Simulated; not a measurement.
# Ga2Na2O8, r2SCAN: a self-consistent calculation at fixed positions

Program: an electronic-structure code (development build), plane waves with its own PAW datasets. The cell is a slab in vacuum. It was generated, and needn't be a real material.

## Input

Lengths are in Å, energies in eV and positions fractional. Keys for the starting density, mixing and convergence are left out.

```yaml
crystal:
  lattice:
    - [5.967532, 0.0, 0.0]
    - [-1.193426, 3.644965, 0.0]
    - [0.0, 0.0, 18.491005]
  atoms:
    - { symbol: Ga, position: [0.999694, 0.056413, 0.014301] }
    - { symbol: Ga, position: [0.857336, 0.433937, 0.185774] }
    - { symbol: Na, position: [0.439187, 0.752652, 0.100263] }
    - { symbol: Na, position: [0.300645, 0.156772, 0.274263] }
    - { symbol: O, position: [0.28907, 0.190045, 0.026828] }
    - { symbol: O, position: [0.217648, 0.616892, 0.200033] }
    - { symbol: O, position: [0.571148, 0.321013, 0.165396] }
    - { symbol: O, position: [0.416374, 0.702121, 0.345402] }
    - { symbol: O, position: [0.008673, 0.524926, 0.080232] }
    - { symbol: O, position: [0.886728, 0.937516, 0.248267] }
    - { symbol: O, position: [0.874633, 0.044974, 0.118467] }
    - { symbol: O, position: [0.776537, 0.374318, 0.300608] }
kpoints:
  mp_grid: { grid: [3, 5, 1], shift: [0.0, 0.0, 0.0] }
magnetization:
  spin_polarized: false
scf:
  occupations: { method: gaussian, width: 0.274 }
  lower_state_search: "off"
hamiltonian:
  pseudopotentials: { kind: paw }
  xc: r2scan
basis:
  ecutwfc: 500
```

## Result

- Free energy: -15082.9124 eV per cell, -1256.9094 eV per atom (its zero depends on the PAW datasets)
- Energy extrapolated to zero smearing: -15082.6306 eV per cell
- Valence electrons: 92
- k-points at the start of the run: 8
- Spin: not polarised

Electrons near each atom are the smooth valence density's integral over a sphere (radii in Å: Ga 1.40, Na 1.40, O 0.95). The spheres may overlap, only waves up to 11 Å⁻¹ are summed, and the values aren't ionic charges.

| Atom | Electrons |
|---|---|
| Ga 1 | 12.66 |
| Ga 2 | 13.08 |
| Na 3 | 8.38 |
| Na 4 | 8.32 |
| O 5 | 5.63 |
| O 6 | 5.38 |
| O 7 | 5.63 |
| O 8 | 5.16 |
| O 9 | 5.43 |
| O 10 | 5.30 |
| O 11 | 5.47 |
| O 12 | 5.16 |

Long-wave Fourier components of the smooth valence density, as its integral over the cell times exp(-iG·r), in electrons:

| h k l | d, Å | Re | Im |
|---|---|---|---|
| 0 0 1 | 18.491 | 38.7 | -62.3 |
| 0 0 2 | 9.245 | -13.0 | -29.2 |
| 0 0 3 | 6.164 | 2.75 | -1.63 |
| 1 0 0 | 5.671 | 12.6 | -0.60 |
| 1 0 1 | 5.422 | 18.4 | -4.76 |
| 1 0 -1 | 5.422 | 10.9 | 2.10 |
| 1 0 2 | 4.834 | 12.1 | -17.0 |
| 1 0 -2 | 4.834 | 0.68 | 0.52 |
| 0 0 4 | 4.623 | 8.03 | -9.62 |
| 1 0 3 | 4.173 | -0.44 | -10.6 |
| 1 0 -3 | 4.173 | 4.84 | -15.9 |
| 0 0 5 | 3.698 | 2.95 | -4.67 |
| 0 1 0 | 3.645 | -0.12 | -9.62 |
| 1 -1 0 | 3.621 | -0.64 | 1.96 |

This state isn't known to be the ground state.
